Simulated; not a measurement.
# Br4Zn8N4, PBE: a self-consistent calculation at fixed positions

Program: an electronic-structure code (development build), plane waves with its own PAW datasets. The cell is strained, with displaced atoms. It was generated, and needn't be a real material.

## Input

Lengths are in Å, energies in eV and positions fractional. Keys for the starting density, mixing and convergence are left out.

```yaml
crystal:
  lattice:
    - [6.253735, 0.003925, -0.001174]
    - [0.004826, 7.641653, 0.00807]
    - [-0.001149, 0.006428, 6.14733]
  atoms:
    - { symbol: Br, position: [0.42462, 0.379383, 0.389681] }
    - { symbol: Br, position: [0.581147, 0.609227, 0.86789] }
    - { symbol: Br, position: [0.093718, 0.881759, 0.859541] }
    - { symbol: Br, position: [0.927473, 0.114003, 0.362827] }
    - { symbol: Zn, position: [0.625012, 0.671991, 0.344539] }
    - { symbol: Zn, position: [0.367386, 0.301194, 0.854209] }
    - { symbol: Zn, position: [0.856143, 0.192576, 0.862557] }
    - { symbol: Zn, position: [0.128183, 0.816203, 0.342446] }
    - { symbol: Zn, position: [0.464137, 0.959914, 0.659788] }
    - { symbol: Zn, position: [0.526619, 0.016125, 0.150714] }
    - { symbol: Zn, position: [0.019218, 0.471559, 0.163103] }
    - { symbol: Zn, position: [0.980572, 0.528066, 0.634016] }
    - { symbol: "N", position: [0.412556, 0.894758, 0.37948] }
    - { symbol: "N", position: [0.582971, 0.113595, 0.873281] }
    - { symbol: "N", position: [0.057994, 0.368632, 0.887374] }
    - { symbol: "N", position: [0.912696, 0.62813, 0.347575] }
kpoints:
  mp_grid: { grid: [3, 3, 3], shift: [0.0, 0.0, 0.0] }
magnetization:
  spin_polarized: false
scf:
  occupations: { method: fermi_dirac }
  lower_state_search: "off"
hamiltonian:
  pseudopotentials: { kind: paw }
  xc: pbe
basis:
  ecutwfc: 420
```

## Result

- Free energy: -39226.0007 eV per cell, -2451.6250 eV per atom (its zero depends on the PAW datasets)
- Energy extrapolated to zero smearing: -39226.0006 eV per cell
- Valence electrons: 144
- k-points at the start of the run: 14
- Spin: not polarised

Electrons near each atom are the smooth valence density's integral over a sphere (radii in Å: Br 1.40, Zn 1.40, N 1.02). The spheres may overlap, only waves up to 11 Å⁻¹ are summed, and the values aren't ionic charges.

| Atom | Electrons |
|---|---|
| Br 1 | 6.08 |
| Br 2 | 6.07 |
| Br 3 | 6.10 |
| Br 4 | 6.11 |
| Zn 5 | 11.53 |
| Zn 6 | 11.38 |
| Zn 7 | 11.88 |
| Zn 8 | 11.58 |
| Zn 9 | 11.77 |
| Zn 10 | 11.77 |
| Zn 11 | 11.89 |
| Zn 12 | 11.32 |
| N 13 | 4.99 |
| N 14 | 5.00 |
| N 15 | 4.91 |
| N 16 | 5.04 |

Long-wave Fourier components of the smooth valence density, as its integral over the cell times exp(-iG·r), in electrons:

| h k l | d, Å | Re | Im |
|---|---|---|---|
| 0 1 0 | 7.642 | 0.44 | 0.18 |
| 1 0 0 | 6.254 | -0.33 | -0.07 |
| 0 0 1 | 6.147 | 0.66 | -2.03 |
| 1 1 0 | 4.843 | -25.7 | -3.74 |
| 1 -1 0 | 4.837 | -28.2 | -2.23 |
| 0 1 1 | 4.795 | 25.4 | -23.5 |
| 0 1 -1 | 4.785 | -21.0 | -27.2 |
| 1 0 -1 | 4.385 | -1.96 | 5.09 |
| 1 0 1 | 4.383 | 0.62 | -0.74 |
| 0 2 0 | 3.821 | 11.9 | 1.21 |
| 1 1 1 | 3.806 | -3.86 | 9.18 |
| 1 -1 -1 | 3.804 | 2.24 | 11.3 |
| 1 1 -1 | 3.802 | 3.49 | 7.95 |
| 1 -1 1 | 3.798 | -4.90 | 9.24 |

This state isn't known to be the ground state.
